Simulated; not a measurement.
# GaMn3N, PBEsol: a self-consistent calculation at fixed positions

Program: an electronic-structure code (development build), plane waves with its own PAW datasets. The cell is strained, with displaced atoms. It was generated, and needn't be a real material.

## Input

Lengths are in Å, energies in eV and positions fractional. Keys for the starting density, mixing and convergence are left out.

```yaml
crystal:
  lattice:
    - [3.778057, 0.049169, -0.046592]
    - [0.049169, 3.882066, -0.011247]
    - [-0.046592, -0.011247, 3.839956]
  atoms:
    - { symbol: Ga, position: [0.967962, 0.003427, 0.002781] }
    - { symbol: Mn, position: [0.013289, 0.44661, 0.492545] }
    - { symbol: Mn, position: [0.509228, 0.012969, 0.467626] }
    - { symbol: Mn, position: [0.464447, 0.526672, 0.028462] }
    - { symbol: "N", position: [0.503492, 0.472122, 0.539484] }
kpoints:
  mp_grid: { grid: [5, 5, 5], shift: [0.0, 0.5, 0.0] }
magnetization:
  spin_polarized: false
scf:
  occupations: { method: methfessel_paxton, width: 0.107 }
hamiltonian:
  pseudopotentials: { kind: paw }
  xc: pbesol
basis:
  ecutwfc: 420
```

## Result

- Free energy: -15728.9555 eV per cell, -3145.7911 eV per atom (its zero depends on the PAW datasets)
- Energy extrapolated to zero smearing: -15728.9550 eV per cell
- Valence electrons: 63
- k-points at the start of the run: 63
- Spin: not polarised

Electrons near each atom are the smooth valence density's integral over a sphere (radii in Å: Ga 1.40, Mn 1.40, N 1.02). The spheres may overlap, only waves up to 11 Å⁻¹ are summed, and the values aren't ionic charges.

| Atom | Electrons |
|---|---|
| Ga 1 | 12.31 |
| Mn 2 | 15.33 |
| Mn 3 | 15.28 |
| Mn 4 | 15.19 |
| N 5 | 5.25 |

Long-wave Fourier components of the smooth valence density, as the integral over the cell of the density times exp(-iG·r), in electrons:

| h k l | d, Å | Re | Im |
|---|---|---|---|
| 0 1 0 | 3.881 | -4.62 | -3.84 |
| 0 0 1 | 3.839 | -5.26 | -4.35 |
| 1 0 0 | 3.776 | -5.31 | -0.81 |
| 1 1 0 | 2.742 | 2.05 | 1.51 |
| 0 1 -1 | 2.737 | 1.54 | 6.75 |
| 1 0 -1 | 2.725 | 2.08 | -2.55 |
| 0 1 1 | 2.722 | 1.75 | 5.27 |
| 1 -1 0 | 2.673 | 1.65 | 8.70 |
| 1 0 1 | 2.660 | 1.46 | 2.08 |
| 1 1 -1 | 2.254 | 29.3 | 1.31 |
| 1 1 1 | 2.209 | 29.2 | 3.36 |
| 1 -1 -1 | 2.208 | 27.1 | 0.91 |
| 1 -1 1 | 2.180 | 28.5 | 3.13 |
| 0 2 0 | 1.940 | 28.2 | 1.29 |

This state isn't known to be the ground state. Spin polarisation was switched off, and a magnetic state may lie much lower.
